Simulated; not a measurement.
# F6Al2P4, a composed functional: a self-consistent calculation at fixed positions

Program: an electronic-structure code (development build), plane waves with its own PAW datasets. The cell is a known structure type with other elements put in, at an estimated volume. It was generated, and needn't be a real material.

## Input

Lengths are in Å, energies in eV and positions fractional. Keys for the starting density, mixing and convergence are left out.

```yaml
crystal:
  lattice:
    - [0.0, 0.0, 5.431476]
    - [6.053545, 0.0, 0.0]
    - [3.026772, 5.89624, -2.715738]
  atoms:
    - { symbol: F, position: [0.25, 0.5, 0.0] }
    - { symbol: F, position: [0.75, 0.5, 0.0] }
    - { symbol: Al, position: [0.25, 0.0, 0.0] }
    - { symbol: Al, position: [0.75, 0.0, 0.0] }
    - { symbol: P, position: [0.10055, 0.09575, 0.2011] }
    - { symbol: P, position: [0.89945, 0.90425, 0.7989] }
    - { symbol: P, position: [0.39945, 0.29685, 0.7989] }
    - { symbol: P, position: [0.60055, 0.70315, 0.2011] }
    - { symbol: F, position: [0.30794, 0.00409, 0.61588] }
    - { symbol: F, position: [0.69206, 0.99591, 0.38412] }
    - { symbol: F, position: [0.19206, 0.61997, 0.38412] }
    - { symbol: F, position: [0.80794, 0.38003, 0.61588] }
kpoints:
  mp_grid: { grid: [4, 4, 3], shift: [0.0, 0.0, 0.5] }
magnetization:
  spin_polarized: false
scf:
  occupations: { method: fermi_dirac }
  lower_state_search: "off"
hamiltonian:
  pseudopotentials: { kind: paw }
  xc: { exchange: rpw86, correlation: lyp }
basis:
  ecutwfc: 420
```

## Result

- Free energy: -9062.0722 eV per cell, -755.1727 eV per atom (its zero depends on the PAW datasets)
- Energy extrapolated to zero smearing: -9061.9765 eV per cell
- Valence electrons: 68
- k-points at the start of the run: 26
- Spin: not polarised

Electrons near each atom are the smooth valence density's integral over a sphere (radii in Å: F 0.96, Al 1.40, P 1.39). The spheres may overlap, only waves up to 11 Å⁻¹ are summed, and the values aren't ionic charges.

| Atom | Electrons |
|---|---|
| F 1 | 6.55 |
| F 2 | 6.55 |
| Al 3 | 3.17 |
| Al 4 | 3.17 |
| P 5 | 4.17 |
| P 6 | 4.17 |
| P 7 | 4.17 |
| P 8 | 4.17 |
| F 9 | 6.53 |
| F 10 | 6.53 |
| F 11 | 6.53 |
| F 12 | 6.53 |

Long-wave Fourier components of the smooth valence density, as its integral over the cell times exp(-iG·r), in electrons:

| h k l | d, Å | Re | Im |
|---|---|---|---|
| 0 0 1 | 5.896 | 1.64 | 0.00 |
| 0 1 0 | 5.385 | -2.23 | 0.00 |
| 0 1 1 | 5.385 | -2.23 | 0.00 |
| 1 -1 0 | 3.334 | -7.04 | 0.00 |
| 1 1 -1 | 3.334 | -7.04 | 0.00 |
| 1 -1 -2 | 3.334 | 7.05 | 0.00 |
| 1 1 1 | 3.334 | 7.05 | 0.00 |
| 0 1 -1 | 3.297 | -18.0 | 0.00 |
| 0 1 2 | 3.297 | -18.0 | 0.00 |
| 0 2 1 | 3.027 | -8.51 | 0.00 |
| 0 0 2 | 2.948 | 9.31 | 0.00 |
| 2 0 -1 | 2.716 | 14.1 | 0.00 |
| 0 2 0 | 2.693 | 20.7 | 0.00 |
| 0 2 2 | 2.693 | 20.7 | 0.00 |

This state isn't known to be the ground state.
